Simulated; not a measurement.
# BaLa2NiO5, a composed functional: a self-consistent calculation at fixed positions

Program: an electronic-structure code (development build), plane waves with its own PAW datasets. The cell is a known structure type with other elements put in, then strained and with its atoms displaced. It was generated, and needn't be a real material.

## Input

Lengths are in Å, energies in eV and positions fractional. Keys for the starting density, mixing and convergence are left out.

```yaml
crystal:
  lattice:
    - [0.011893, 5.850473, 0.005719]
    - [3.850513, 0.007804, -0.002418]
    - [1.934767, 2.923606, -5.657406]
  atoms:
    - { symbol: Ba, position: [0.525665, 0.529893, 0.977279] }
    - { symbol: La, position: [0.171899, 0.671897, 0.600432] }
    - { symbol: La, position: [0.774436, 0.294513, 0.399078] }
    - { symbol: Ni, position: [0.995717, 0.998373, 0.998951] }
    - { symbol: O, position: [0.404002, 0.157094, 0.698729] }
    - { symbol: O, position: [0.894219, 0.130309, 0.708705] }
    - { symbol: O, position: [0.60476, 0.847021, 0.293682] }
    - { symbol: O, position: [0.103424, 0.803979, 0.305143] }
    - { symbol: O, position: [0.993736, 0.507199, 0.02293] }
kpoints:
  mp_grid: { grid: [4, 5, 3], shift: [0.5, 0.0, 0.0] }
magnetization:
  spin_polarized: false
scf:
  occupations: { method: cold, width: 0.0301 }
  lower_state_search: "off"
hamiltonian:
  pseudopotentials: { kind: paw }
  xc: { exchange: slater, correlation: none }
total_charge: -1
basis:
  ecutwfc: 420
```

## Result

- Free energy: -25884.1614 eV per cell, -2876.0179 eV per atom (its zero depends on the PAW datasets)
- Energy extrapolated to zero smearing: -25884.1612 eV per cell
- Valence electrons: 81
- k-points at the start of the run: 30
- Spin: not polarised

Electrons near each atom are the smooth valence density's integral over a sphere (radii in Å: Ba 1.40, La 1.40, Ni 1.38, O 0.95). The spheres may overlap, only waves up to 11 Å⁻¹ are summed, and the values aren't ionic charges.

| Atom | Electrons |
|---|---|
| Ba 1 | 7.43 |
| La 2 | 8.65 |
| La 3 | 8.74 |
| Ni 4 | 18.14 |
| O 5 | 5.67 |
| O 6 | 5.67 |
| O 7 | 5.65 |
| O 8 | 5.67 |
| O 9 | 5.79 |

Long-wave Fourier components of the smooth valence density, as its integral over the cell times exp(-iG·r), in electrons:

| h k l | d, Å | Re | Im |
|---|---|---|---|
| 0 0 1 | 5.659 | 9.42 | 0.34 |
| 1 0 0 | 5.201 | 19.8 | 2.84 |
| 1 0 1 | 5.193 | 19.5 | 1.14 |
| 0 1 1 | 3.647 | 15.4 | 2.26 |
| 0 1 0 | 3.644 | 11.9 | 1.77 |
| 1 1 1 | 3.222 | 4.38 | -1.89 |
| 1 -1 0 | 3.210 | 3.23 | -0.40 |
| 1 0 -1 | 3.174 | 7.86 | 1.35 |
| 1 0 2 | 3.168 | 7.85 | -1.95 |
| 2 0 1 | 2.925 | 10.6 | 3.08 |
| 0 0 2 | 2.829 | 8.25 | 0.12 |
| 1 1 0 | 2.800 | 16.8 | 3.01 |
| 1 1 2 | 2.800 | 18.0 | 2.40 |
| 1 -1 -1 | 2.795 | 18.1 | -1.81 |

This state isn't known to be the ground state.
